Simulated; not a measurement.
# NdCuGa3, r2SCAN +U: a self-consistent calculation at fixed positions

Program: an electronic-structure code (development build), plane waves with its own PAW datasets. The cell is a slab in vacuum. It was generated, and needn't be a real material.

## Input

Lengths are in Å, energies in eV and positions fractional. Keys for the starting density, mixing and convergence are left out.

```yaml
crystal:
  lattice:
    - [5.938662, 0.0, 0.0]
    - [2.940132, 5.317107, 0.0]
    - [0.0, 0.0, 18.65741292]
  atoms:
    - { symbol: Nd, position: [0.676738, 0.86914, 0.45839705], spin: 3.0 }
    - { symbol: Cu, position: [0.327728, 0.612289, 0.45913687], spin: 1.0 }
    - { symbol: Ga, position: [0.062925, 0.113393, 0.45558299] }
    - { symbol: Ga, position: [0.709828, 0.343772, 0.53420925] }
    - { symbol: Ga, position: [0.202539, 0.372367, 0.54441701] }
kpoints:
  mp_grid: { grid: [4, 4, 1], shift: [0.5, 0.0, 0.0] }
magnetization:
  spin_polarized: true
scf:
  occupations: { method: fermi_dirac }
hamiltonian:
  pseudopotentials: { kind: paw }
  xc: r2scan
  hubbard:
    projectors: all-electron-ortho-atomic
    sites:
      - { species: Cu, l: d, u: 7.68, j: 0.99 }
      - { species: Nd, l: f, u: 4.09, j: 0.72 }
efield:
  axis: 3
  dipole_correction: true
basis:
  ecutwfc: 500
```

## Result

- Free energy: -25345.1064 eV per cell, -5069.0213 eV per atom (its zero depends on the PAW datasets)
- Energy extrapolated to zero smearing: -25345.0538 eV per cell
- Valence electrons: 72
- k-points at the start of the run: 8
- Spin: collinear
- Total spin moment of the cell: about 4.4 μB

Electrons near each atom are the smooth valence density's integral over a sphere (radii in Å: Nd 1.40, Cu 1.40, Ga 1.40). The spheres may overlap, only waves up to 11 Å⁻¹ are summed, and the values aren't ionic charges. The spin moments are the program's own, from other spheres that don't overlap.

| Atom | Electrons | Spin moment, μB |
|---|---|---|
| Nd 1 | 11.61 | 3.90 |
| Cu 2 | 18.42 | 0.00 |
| Ga 3 | 11.96 | 0.02 |
| Ga 4 | 11.92 | -0.01 |
| Ga 5 | 11.78 | 0.04 |

Long-wave Fourier components of the smooth valence density, as its integral over the cell times exp(-iG·r), in electrons:

| h k l | d, Å | Re | Im |
|---|---|---|---|
| 0 0 1 | 18.657 | -68.7 | -5.52 |
| 0 0 2 | 9.329 | 59.4 | 10.2 |
| 0 0 3 | 6.219 | -46.0 | -13.4 |
| 0 1 0 | 5.317 | -11.6 | -6.06 |
| 1 0 0 | 5.197 | -1.77 | -10.3 |
| 1 1 0 | 5.173 | 11.9 | 0.53 |
| 0 1 1 | 5.114 | 18.2 | 1.60 |
| 0 1 -1 | 5.114 | 4.41 | 10.1 |
| 1 0 1 | 5.006 | -0.34 | 10.4 |
| 1 0 -1 | 5.006 | 3.93 | 9.09 |
| 1 1 1 | 4.985 | -12.7 | -3.96 |
| 1 1 -1 | 4.985 | -10.6 | 2.96 |
| 0 0 4 | 4.664 | 30.6 | 14.9 |
| 0 1 2 | 4.619 | -23.3 | 2.63 |

This state isn't known to be the ground state. An open f shell has many self-consistent states, and a run often ends in a higher one.
